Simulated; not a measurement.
# Tb2Cr2O8, PBE: a self-consistent calculation at fixed positions

Program: an electronic-structure code (development build), plane waves with its own PAW datasets. The cell is a slab in vacuum. It was generated, and needn't be a real material.

## Input

Lengths are in Å, energies in eV and positions fractional. Keys for the starting density, mixing and convergence are left out.

```yaml
crystal:
  lattice:
    - [5.961503, 0.0, 0.0]
    - [-1.652537, -5.720793, 0.0]
    - [0.0, 0.0, 12.365827]
  atoms:
    - { symbol: Tb, position: [0.168829, 0.833992, 0.142856] }
    - { symbol: Tb, position: [0.760491, 0.207489, 0.236033] }
    - { symbol: Cr, position: [0.359978, 0.612203, 0.334224] }
    - { symbol: Cr, position: [0.552414, 0.448088, 0.040715] }
    - { symbol: O, position: [0.482747, 0.877706, 0.271184] }
    - { symbol: O, position: [0.994584, 0.960827, 0.303122] }
    - { symbol: O, position: [0.109933, 0.519957, 0.264159] }
    - { symbol: O, position: [0.377575, 0.639778, 0.04494] }
    - { symbol: O, position: [0.431749, 0.160436, 0.111783] }
    - { symbol: O, position: [0.546049, 0.42297, 0.322882] }
    - { symbol: O, position: [0.80453, 0.548098, 0.123206] }
    - { symbol: O, position: [0.93237, 0.079181, 0.093863] }
kpoints:
  mp_grid: { grid: [3, 3, 1], shift: [0.0, 0.5, 0.0] }
magnetization:
  spin_polarized: false
scf:
  occupations: { method: fermi_dirac }
  lower_state_search: "off"
hamiltonian:
  pseudopotentials: { kind: paw }
  xc: pbe
basis:
  ecutwfc: 420
```

## Result

- Free energy: -31172.6544 eV per cell, -2597.7212 eV per atom (its zero depends on the PAW datasets)
- Energy extrapolated to zero smearing: -31171.7930 eV per cell
- Valence electrons: 114
- k-points at the start of the run: 5
- Spin: not polarised

Electrons near each atom are the smooth valence density's integral over a sphere (radii in Å: Tb 1.40, Cr 1.40, O 0.95). The spheres may overlap, only waves up to 11 Å⁻¹ are summed, and the values aren't ionic charges.

| Atom | Electrons |
|---|---|
| Tb 1 | 16.90 |
| Tb 2 | 16.85 |
| Cr 3 | 14.82 |
| Cr 4 | 14.24 |
| O 5 | 5.67 |
| O 6 | 5.37 |
| O 7 | 5.69 |
| O 8 | 5.60 |
| O 9 | 5.61 |
| O 10 | 5.56 |
| O 11 | 5.61 |
| O 12 | 5.43 |

Long-wave Fourier components of the smooth valence density, as its integral over the cell times exp(-iG·r), in electrons:

| h k l | d, Å | Re | Im |
|---|---|---|---|
| 0 0 1 | 12.366 | 32.8 | -83.2 |
| 0 0 2 | 6.183 | -26.1 | -23.3 |
| 1 0 0 | 5.727 | -13.2 | -4.35 |
| 0 1 0 | 5.721 | -10.1 | 4.22 |
| 1 0 1 | 5.197 | -5.58 | 4.27 |
| 1 0 -1 | 5.197 | -1.26 | -2.33 |
| 0 1 1 | 5.192 | 0.98 | 0.34 |
| 0 1 -1 | 5.192 | -3.99 | -2.06 |
| 1 -1 0 | 4.762 | -10.3 | -3.24 |
| 1 -1 1 | 4.444 | 3.01 | -0.76 |
| 1 -1 -1 | 4.444 | 0.73 | -33.4 |
| 1 0 2 | 4.202 | -8.31 | -12.3 |
| 1 0 -2 | 4.202 | -11.8 | 5.05 |
| 0 1 2 | 4.199 | -11.8 | -8.17 |

This state isn't known to be the ground state.
